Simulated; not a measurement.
# Co, a composed functional: a self-consistent calculation at fixed positions

Program: an electronic-structure code (development build), plane waves with its own PAW datasets. The system is an isolated atom, molecule or cluster in a periodic box.

## Input

Lengths are in Å, energies in eV and positions fractional. Keys for the starting density, mixing and convergence are left out.

```yaml
crystal:
  lattice:
    - [10.234364, 0.0, 0.0]
    - [0.0, 10.328862, 0.0]
    - [0.0, 0.0, 10.436045]
  atoms:
    - { symbol: Co, position: [0.5, 0.5, 0.5], spin: 3.0 }
kpoints:
  mp_grid: { grid: [1, 1, 1], shift: [0, 0, 0] }
magnetization:
  spin_polarized: true
scf:
  occupations: { method: fermi_dirac, width: 0.0428 }
hamiltonian:
  pseudopotentials: { kind: paw }
  xc:
    exchange: hjs_pbesol
    correlation: pbesol
    exx: { coeff: 0.185, omega: 0.182 }
basis:
  ecutwfc: 420
```

## Result

- Free energy: -5094.1418 eV per cell, -5094.1418 eV per atom (its zero depends on the PAW datasets)
- Energy extrapolated to zero smearing: -5094.1418 eV per cell
- Valence electrons: 17
- k-points at the start of the run: 1
- Spin: collinear
- Total spin moment of the cell: about 3.0 μB

Electrons near each atom are the smooth valence density's integral over a sphere (radii in Å: Co 1.39). The spheres may overlap, only waves up to 11 Å⁻¹ are summed, and the values aren't ionic charges. The spin moments are the program's own, from other spheres that don't overlap.

| Atom | Electrons | Spin moment, μB |
|---|---|---|
| Co 1 | 15.67 | 3.00 |

Long-wave Fourier components of the smooth valence density, as its integral over the cell times exp(-iG·r), in electrons:

| h k l | d, Å | Re | Im |
|---|---|---|---|
| 0 0 1 | 10.436 | -16.5 | 0.00 |
| 0 1 0 | 10.329 | -16.4 | 0.00 |
| 1 0 0 | 10.234 | -16.4 | 0.00 |
| 0 1 1 | 7.341 | 16.0 | 0.00 |
| 0 1 -1 | 7.341 | 15.9 | 0.00 |
| 1 0 1 | 7.307 | 15.9 | 0.00 |
| 1 0 -1 | 7.307 | 15.9 | 0.00 |
| 1 1 0 | 7.270 | 15.9 | 0.00 |
| 1 -1 0 | 7.270 | 15.9 | 0.00 |
| 1 1 1 | 5.965 | -15.5 | 0.00 |
| 1 1 -1 | 5.965 | -15.4 | 0.00 |
| 1 -1 1 | 5.965 | -15.4 | 0.00 |
| 1 -1 -1 | 5.965 | -15.5 | 0.00 |
| 0 0 2 | 5.218 | 15.1 | 0.00 |

This state isn't known to be the ground state.
